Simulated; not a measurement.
# Bi2Se8, r2SCAN: a self-consistent calculation at fixed positions

Program: an electronic-structure code (development build), plane waves with its own PAW datasets. The cell is a known structure type with other elements put in, then strained and with its atoms displaced. It was generated, and needn't be a real material.

## Input

Lengths are in Å, energies in eV and positions fractional. Keys for the starting density, mixing and convergence are left out.

```yaml
crystal:
  lattice:
    - [4.143586, -0.000422, 0.007736]
    - [2.072446, -6.403427, 0.012]
    - [-0.017882, 0.012145, -9.581307]
  atoms:
    - { symbol: Bi, position: [0.867341, 0.406461, 0.734806] }
    - { symbol: Bi, position: [0.211434, 0.47849, 0.234071] }
    - { symbol: Se, position: [0.961058, 0.011367, 0.984533] }
    - { symbol: Se, position: [0.128911, 0.999211, 0.521214] }
    - { symbol: Se, position: [0.378901, 0.306833, 0.915937] }
    - { symbol: Se, position: [0.659774, 0.730986, 0.459205] }
    - { symbol: Se, position: [0.682748, 0.708046, 0.044901] }
    - { symbol: Se, position: [0.268351, 0.262066, 0.547666] }
    - { symbol: Se, position: [0.114225, 0.847369, 0.759708] }
    - { symbol: Se, position: [0.826924, 0.16007, 0.233818] }
kpoints:
  mp_grid: { grid: [5, 3, 2], shift: [0.5, 0.5, 0.5] }
magnetization:
  spin_polarized: false
scf:
  occupations: { method: gaussian, width: 0.0335 }
  lower_state_search: "off"
hamiltonian:
  pseudopotentials: { kind: paw }
  xc: r2scan
basis:
  ecutwfc: 500
```

## Result

- Free energy: -68643.7032 eV per cell, -6864.3703 eV per atom (its zero depends on the PAW datasets)
- Energy extrapolated to zero smearing: -68643.7001 eV per cell
- Valence electrons: 158
- k-points at the start of the run: 15
- Spin: not polarised

Electrons near each atom are the smooth valence density's integral over a sphere (radii in Å: Bi 1.40, Se 1.40). The spheres may overlap, only waves up to 11 Å⁻¹ are summed, and the values aren't ionic charges.

| Atom | Electrons |
|---|---|
| Bi 1 | 12.81 |
| Bi 2 | 12.60 |
| Se 3 | 14.89 |
| Se 4 | 15.36 |
| Se 5 | 14.98 |
| Se 6 | 14.92 |
| Se 7 | 14.81 |
| Se 8 | 15.58 |
| Se 9 | 15.00 |
| Se 10 | 14.97 |

Long-wave Fourier components of the smooth valence density, as its integral over the cell times exp(-iG·r), in electrons:

| h k l | d, Å | Re | Im |
|---|---|---|---|
| 0 0 1 | 9.581 | 1.17 | 7.63 |
| 0 1 0 | 6.403 | 10.2 | -9.52 |
| 0 1 -1 | 5.330 | -3.83 | -3.83 |
| 0 1 1 | 5.317 | -4.22 | 4.62 |
| 0 0 2 | 4.791 | 18.4 | -2.74 |
| 1 1 0 | 3.943 | 3.65 | -5.46 |
| 1 0 0 | 3.942 | 22.4 | -4.28 |
| 0 1 -2 | 3.841 | 21.6 | 11.0 |
| 0 1 2 | 3.831 | 19.7 | 10.7 |
| 1 1 -1 | 3.651 | 6.08 | 17.1 |
| 1 0 -1 | 3.649 | -17.6 | 7.49 |
| 1 0 1 | 3.642 | 16.4 | 23.3 |
| 1 1 1 | 3.640 | 19.0 | 23.1 |
| 0 2 0 | 3.202 | -15.7 | 9.62 |

This state isn't known to be the ground state.
